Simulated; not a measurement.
# Rh4Lu2, a composed functional: a self-consistent calculation at fixed positions

Program: an electronic-structure code (development build), plane waves with its own PAW datasets. The cell is a known structure type with other elements put in, then strained and with its atoms displaced. It was generated, and needn't be a real material.

## Input

Lengths are in Å, energies in eV and positions fractional. Keys for the starting density, mixing and convergence are left out.

```yaml
crystal:
  lattice:
    - [-0.082208, 3.626139, 3.652194]
    - [3.792857, -0.084936, 3.654921]
    - [3.692819, 3.528828, 0.015102]
  atoms:
    - { symbol: Rh, position: [0.612191, 0.623142, 0.633354] }
    - { symbol: Rh, position: [0.124247, 0.62474, 0.631376] }
    - { symbol: Rh, position: [0.634618, 0.637783, 0.107168] }
    - { symbol: Rh, position: [0.628089, 0.11961, 0.6233] }
    - { symbol: Lu, position: [0.987377, 0.002219, 0.012908] }
    - { symbol: Lu, position: [0.236721, 0.239175, 0.263147] }
kpoints:
  mp_grid: { grid: [4, 4, 4], shift: [0.0, 0.5, 0.0] }
magnetization:
  spin_polarized: false
scf:
  occupations: { method: fermi_dirac, width: 0.0201 }
  lower_state_search: "off"
hamiltonian:
  pseudopotentials: { kind: paw }
  xc: { exchange: b88, correlation: lyp }
basis:
  ecutwfc: 420
```

## Result

- Free energy: -55184.2432 eV per cell, -9197.3739 eV per atom (its zero depends on the PAW datasets)
- Energy extrapolated to zero smearing: -55184.2419 eV per cell
- Valence electrons: 118
- k-points at the start of the run: 32
- Spin: not polarised

Electrons near each atom are the smooth valence density's integral over a sphere (radii in Å: Rh 1.40, Lu 1.40). The spheres may overlap, only waves up to 11 Å⁻¹ are summed, and the values aren't ionic charges.

| Atom | Electrons |
|---|---|
| Rh 1 | 16.57 |
| Rh 2 | 16.55 |
| Rh 3 | 16.59 |
| Rh 4 | 16.54 |
| Lu 5 | 23.03 |
| Lu 6 | 23.02 |

Long-wave Fourier components of the smooth valence density, as the integral over the cell of the density times exp(-iG·r), in electrons:

| h k l | d, Å | Re | Im |
|---|---|---|---|
| 0 1 0 | 4.321 | 3.66 | -0.59 |
| 1 0 0 | 4.317 | 3.03 | 0.39 |
| 1 1 1 | 4.192 | -0.78 | 1.70 |
| 0 0 1 | 4.169 | 1.37 | -1.06 |
| 0 1 1 | 3.780 | -2.05 | -1.56 |
| 1 1 0 | 3.646 | -0.67 | -1.44 |
| 1 0 1 | 3.617 | 0.04 | -0.07 |
| 1 -1 0 | 2.680 | 31.8 | 3.09 |
| 1 2 1 | 2.631 | 31.3 | -0.70 |
| 1 0 -1 | 2.618 | 31.0 | 7.30 |
| 2 1 1 | 2.572 | 30.8 | 1.73 |
| 0 1 -1 | 2.563 | 30.8 | 5.92 |
| 1 1 2 | 2.551 | 30.7 | -2.69 |
| 0 2 1 | 2.297 | 24.6 | 24.6 |

This state isn't known to be the ground state.
